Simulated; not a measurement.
# Co4Be2, r2SCAN: a self-consistent calculation at fixed positions

Program: an electronic-structure code (development build), plane waves with its own PAW datasets. The cell is a known structure type with other elements put in, at an estimated volume. It was generated, and needn't be a real material.

## Input

Lengths are in Å, energies in eV and positions fractional. Keys for the starting density, mixing and convergence are left out.

```yaml
crystal:
  lattice:
    - [2.902918, 0.0, 0.0]
    - [0.0, 4.455737, 0.0]
    - [0.0, 0.0, 4.37978]
  atoms:
    - { symbol: Co, position: [0.0, 0.347, 0.258] }
    - { symbol: Co, position: [0.5, 0.153, 0.758] }
    - { symbol: Co, position: [0.0, 0.653, 0.742] }
    - { symbol: Co, position: [0.5, 0.847, 0.242] }
    - { symbol: Be, position: [0.0, 0.0, 0.0] }
    - { symbol: Be, position: [0.5, 0.5, 0.5] }
kpoints:
  mp_grid: { grid: [6, 4, 4], shift: [0.5, 0.5, 0.5] }
magnetization:
  spin_polarized: false
scf:
  occupations: { method: fermi_dirac }
  lower_state_search: "off"
hamiltonian:
  pseudopotentials: { kind: paw }
  xc: r2scan
basis:
  ecutwfc: 500
```

## Result

- Free energy: -20706.9787 eV per cell, -3451.1631 eV per atom (its zero depends on the PAW datasets)
- Energy extrapolated to zero smearing: -20706.7870 eV per cell
- Valence electrons: 72
- k-points at the start of the run: 12
- Spin: not polarised

Electrons near each atom are the smooth valence density's integral over a sphere (radii in Å: Co 1.39, Be 1.31). The spheres may overlap, only waves up to 11 Å⁻¹ are summed, and the values aren't ionic charges.

| Atom | Electrons |
|---|---|
| Co 1 | 17.12 |
| Co 2 | 17.12 |
| Co 3 | 17.12 |
| Co 4 | 17.12 |
| Be 5 | 4.43 |
| Be 6 | 4.43 |

Long-wave Fourier components of the smooth valence density, as its integral over the cell times exp(-iG·r), in electrons:

| h k l | d, Å | Re | Im |
|---|---|---|---|
| 0 1 1 | 3.123 | 3.04 | 0.00 |
| 0 1 -1 | 3.123 | 3.04 | 0.00 |
| 1 1 0 | 2.432 | -24.7 | 0.00 |
| 1 -1 0 | 2.432 | -24.7 | 0.00 |
| 1 0 1 | 2.420 | -1.58 | 0.00 |
| 1 0 -1 | 2.420 | -1.58 | 0.00 |
| 0 2 0 | 2.228 | -13.9 | 0.00 |
| 0 0 2 | 2.190 | -40.5 | 0.00 |
| 1 1 1 | 2.126 | -32.9 | 0.00 |
| 1 1 -1 | 2.126 | 32.9 | 0.00 |
| 1 -1 1 | 2.126 | 32.9 | 0.00 |
| 1 -1 -1 | 2.126 | -32.9 | 0.00 |
| 0 2 1 | 1.986 | 35.6 | 0.00 |
| 0 2 -1 | 1.986 | -35.6 | 0.00 |

This state isn't known to be the ground state.
